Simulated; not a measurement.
# MoAgCs2F6, PBE +U: a self-consistent calculation at fixed positions

Program: an electronic-structure code (development build), plane waves with its own PAW datasets. The cell is a known structure type with other elements put in, at an estimated volume. It was generated, and needn't be a real material.

## Input

Lengths are in Å, energies in eV and positions fractional. Keys for the starting density, mixing and convergence are left out.

```yaml
crystal:
  lattice:
    - [0.0, 4.34977985, 4.34977985]
    - [4.34977985, 0.0, 4.34977985]
    - [4.34977985, 4.34977985, 0.0]
  atoms:
    - { symbol: Mo, position: [0.0, 0.0, 0.0], spin: 3.0 }
    - { symbol: Ag, position: [0.5, 0.5, 0.5] }
    - { symbol: Cs, position: [0.25, 0.25, 0.25] }
    - { symbol: Cs, position: [0.75, 0.75, 0.75] }
    - { symbol: F, position: [0.767829647, 0.232170353, 0.232170353] }
    - { symbol: F, position: [0.232170353, 0.767829647, 0.767829647] }
    - { symbol: F, position: [0.232170353, 0.767829647, 0.232170353] }
    - { symbol: F, position: [0.767829647, 0.232170353, 0.767829647] }
    - { symbol: F, position: [0.232170353, 0.232170353, 0.767829647] }
    - { symbol: F, position: [0.767829647, 0.767829647, 0.232170353] }
kpoints:
  mp_grid: { grid: [4, 4, 4], shift: [0.0, 0.0, 0.0] }
magnetization:
  spin_polarized: true
scf:
  occupations: { method: fermi_dirac }
hamiltonian:
  pseudopotentials: { kind: paw }
  xc: pbe
  hubbard:
    projectors: all-electron-ortho-atomic
    sites: [{ species: Mo, l: d, u_eff: 3.88 }]
basis:
  ecutwfc: 420
```

## Result

- Free energy: -28741.4667 eV per cell, -2874.1467 eV per atom (its zero depends on the PAW datasets)
- Energy extrapolated to zero smearing: -28741.4667 eV per cell
- Valence electrons: 93
- k-points at the start of the run: 8
- Spin: collinear
- Total spin moment of the cell: about 3.0 μB

Electrons near each atom are the smooth valence density's integral over a sphere (radii in Å: Mo 1.40, Ag 1.40, Cs 1.40, F 0.96). The spheres may overlap, only waves up to 11 Å⁻¹ are summed, and the values aren't ionic charges. The spin moments are the program's own, from other spheres that don't overlap.

| Atom | Electrons | Spin moment, μB |
|---|---|---|
| Mo 1 | 12.97 | 1.65 |
| Ag 2 | 17.95 | 0.00 |
| Cs 3 | 6.72 | 0.00 |
| Cs 4 | 6.72 | 0.00 |
| F 5 | 6.75 | 0.03 |
| F 6 | 6.75 | 0.03 |
| F 7 | 6.75 | 0.03 |
| F 8 | 6.75 | 0.03 |
| F 9 | 6.75 | 0.03 |
| F 10 | 6.75 | 0.03 |

Eigenvalues of the Hubbard occupation matrices (spin up; spin down):

- Mo 1 4d: 0.25 0.25 0.99 0.99 0.99; 0.11 0.11 0.11 0.22 0.22

Long-wave Fourier components of the smooth valence density, as its integral over the cell times exp(-iG·r), in electrons:

| h k l | d, Å | Re | Im |
|---|---|---|---|
| 0 0 1 | 5.023 | -0.99 | 0.00 |
| 0 1 0 | 5.023 | -0.99 | 0.00 |
| 1 0 0 | 5.023 | -0.99 | 0.00 |
| 1 1 1 | 5.023 | -0.99 | 0.00 |
| 0 1 1 | 4.350 | 28.1 | 0.00 |
| 1 0 1 | 4.350 | 28.1 | 0.00 |
| 1 1 0 | 4.350 | 28.1 | 0.00 |
| 1 2 1 | 3.076 | 16.4 | 0.00 |
| 2 1 1 | 3.076 | 16.4 | 0.00 |
| 0 1 -1 | 3.076 | 16.4 | 0.00 |
| 1 0 -1 | 3.076 | 16.4 | 0.00 |
| 1 1 2 | 3.076 | 16.4 | 0.00 |
| 1 -1 0 | 3.076 | 16.4 | 0.00 |
| 0 1 2 | 2.623 | -5.92 | 0.00 |

This state isn't known to be the ground state.
